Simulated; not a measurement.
# O9P3AuNi, r2SCAN: a self-consistent calculation at fixed positions

Program: an electronic-structure code (development build), plane waves with its own PAW datasets. The cell is a crystal's, with a point defect. It was generated, and needn't be a real material.

## Input

Lengths are in Å, energies in eV and positions fractional. Keys for the starting density, mixing and convergence are left out.

```yaml
crystal:
  lattice:
    - [4.987053, 2.84773, 2.214839]
    - [-4.969015, 2.728892, 2.324624]
    - [-0.093897, -5.556842, 2.244941]
  atoms:
    - { symbol: O, position: [0.635767, 0.902274, 0.935616], spin: 0.0 }
    - { symbol: O, position: [0.944675, 0.647033, 0.92664], spin: 0.0 }
    - { symbol: O, position: [0.91176, 0.940331, 0.632749], spin: 0.0 }
    - { symbol: P, position: [0.46843, 0.045281, 0.908689], spin: 0.0 }
    - { symbol: P, position: [0.884127, 0.489073, 0.035308], spin: 0.0 }
    - { symbol: P, position: [0.040664, 0.883917, 0.484241], spin: 0.0 }
    - { symbol: O, position: [0.284241, 0.867845, 0.61261], spin: 0.0 }
    - { symbol: O, position: [0.626766, 0.293159, 0.88313], spin: 0.0 }
    - { symbol: O, position: [0.867785, 0.628495, 0.276711], spin: 0.0 }
    - { symbol: Au, position: [0.490129, 0.494051, 0.481294], spin: 0.0 }
    - { symbol: O, position: [0.352576, 0.091909, 0.052117], spin: 0.0 }
    - { symbol: O, position: [0.074504, 0.371095, 0.098298], spin: 0.0 }
    - { symbol: O, position: [0.107704, 0.065729, 0.354054], spin: 0.0 }
    - { symbol: Ni, position: [0.986728, 0.993654, 0.990573], spin: 2.0 }
kpoints:
  mp_grid: { grid: [4, 4, 4], shift: [0.0, 0.0, 0.0] }
magnetization:
  spin_polarized: true
scf:
  occupations: { method: fermi_dirac }
hamiltonian:
  pseudopotentials: { kind: paw }
  xc: r2scan
total_charge: -1
basis:
  ecutwfc: 500
```

## Result

- Free energy: -26393.7587 eV per cell, -1885.2685 eV per atom (its zero depends on the PAW datasets)
- Energy extrapolated to zero smearing: -26393.7479 eV per cell
- Valence electrons: 107
- k-points at the start of the run: 36
- Spin: collinear
- Total spin moment of the cell: about 1.1 μB

Electrons near each atom are the smooth valence density's integral over a sphere (radii in Å: O 0.95, P 1.39, Au 1.40, Ni 1.38). The spheres may overlap, only waves up to 11 Å⁻¹ are summed, and the values aren't ionic charges. The spin moments are the program's own, from other spheres that don't overlap.

| Atom | Electrons | Spin moment, μB |
|---|---|---|
| O 1 | 5.93 | 0.02 |
| O 2 | 6.23 | 0.02 |
| O 3 | 6.09 | 0.01 |
| P 4 | 10.52 | 0.00 |
| P 5 | 11.53 | 0.00 |
| P 6 | 10.93 | 0.00 |
| O 7 | 6.15 | 0.00 |
| O 8 | 6.22 | -0.01 |
| O 9 | 6.25 | -0.01 |
| Au 10 | 17.74 | -0.25 |
| O 11 | 6.22 | 0.01 |
| O 12 | 5.90 | 0.01 |
| O 13 | 5.95 | 0.01 |
| Ni 14 | 18.02 | 1.66 |

Long-wave Fourier components of the smooth valence density, as its integral over the cell times exp(-iG·r), in electrons:

| h k l | d, Å | Re | Im |
|---|---|---|---|
| 0 1 0 | 5.349 | 12.8 | 4.20 |
| 1 0 0 | 5.294 | 13.2 | 2.26 |
| 0 0 1 | 5.247 | 14.3 | 0.93 |
| 1 -1 0 | 4.976 | 27.8 | -17.9 |
| 1 0 -1 | 4.907 | 27.0 | 17.5 |
| 0 1 -1 | 4.806 | 25.6 | -18.9 |
| 1 -1 -1 | 3.671 | -11.3 | 5.61 |
| 1 1 -1 | 3.563 | -13.1 | -5.02 |
| 1 -1 1 | 3.553 | -12.2 | -7.04 |
| 0 1 1 | 3.175 | 14.3 | 1.97 |
| 1 1 0 | 3.149 | 14.4 | 1.00 |
| 1 0 1 | 3.124 | 14.6 | 2.30 |
| 1 -2 0 | 2.949 | 6.67 | 1.13 |
| 2 -1 0 | 2.921 | 9.87 | 0.37 |

This state isn't known to be the ground state.
